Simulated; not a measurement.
# LaBi2O4I, PBE: a self-consistent calculation at fixed positions

Program: an electronic-structure code (development build), plane waves with its own PAW datasets. The cell matches entry 1526533 of the Crystallography Open Database, at 1.032 times its volume per atom.

## Input

Lengths are in Å, energies in eV and positions fractional. Keys for the starting density, mixing and convergence are left out.

```yaml
crystal:
  lattice:
    - [4.043558, 0.0, 0.0]
    - [0.0, 4.043558, 0.0]
    - [0.0, 0.0, 9.758708]
  atoms:
    - { symbol: La, position: [0.0, 0.0, 0.0] }
    - { symbol: Bi, position: [0.5, 0.5, 0.7344] }
    - { symbol: Bi, position: [0.5, 0.5, 0.2656] }
    - { symbol: O, position: [0.5, 0.0, 0.847] }
    - { symbol: O, position: [0.0, 0.5, 0.847] }
    - { symbol: O, position: [0.5, 0.0, 0.153] }
    - { symbol: O, position: [0.0, 0.5, 0.153] }
    - { symbol: I, position: [0.0, 0.0, 0.5] }
kpoints:
  mp_grid: { grid: [5, 5, 2], shift: [0.5, 0.5, 0.5] }
magnetization:
  spin_polarized: false
scf:
  occupations: { method: fermi_dirac }
  lower_state_search: "off"
hamiltonian:
  pseudopotentials: { kind: paw }
  xc: pbe
basis:
  ecutwfc: 420
```

## Result

- Free energy: -40831.0025 eV per cell, -5103.8753 eV per atom (its zero depends on the PAW datasets)
- Energy extrapolated to zero smearing: -40831.0025 eV per cell
- Valence electrons: 82
- k-points at the start of the run: 6
- Spin: not polarised

Electrons near each atom are the smooth valence density's integral over a sphere (radii in Å: La 1.40, Bi 1.40, O 0.95, I 1.40). The spheres may overlap, only waves up to 11 Å⁻¹ are summed, and the values aren't ionic charges.

| Atom | Electrons |
|---|---|
| La 1 | 8.23 |
| Bi 2 | 12.63 |
| Bi 3 | 12.63 |
| O 4 | 5.64 |
| O 5 | 5.64 |
| O 6 | 5.64 |
| O 7 | 5.64 |
| I 8 | 15.11 |

Long-wave Fourier components of the smooth valence density, as its integral over the cell times exp(-iG·r), in electrons:

| h k l | d, Å | Re | Im |
|---|---|---|---|
| 0 0 1 | 9.759 | 4.48 | 0.00 |
| 0 0 2 | 4.879 | -8.75 | 0.00 |
| 0 1 0 | 4.044 | -1.38 | 0.00 |
| 1 0 0 | 4.044 | -1.38 | 0.00 |
| 0 1 1 | 3.736 | -4.39 | 0.00 |
| 0 1 -1 | 3.736 | -4.39 | 0.00 |
| 1 0 1 | 3.736 | -4.39 | 0.00 |
| 1 0 -1 | 3.736 | -4.39 | 0.00 |
| 0 0 3 | 3.253 | -19.7 | 0.00 |
| 0 1 2 | 3.113 | 30.7 | 0.00 |
| 0 1 -2 | 3.113 | 30.7 | 0.00 |
| 1 0 2 | 3.113 | 30.7 | 0.00 |
| 1 0 -2 | 3.113 | 30.7 | 0.00 |
| 1 1 0 | 2.859 | 10.7 | 0.00 |

This state isn't known to be the ground state.
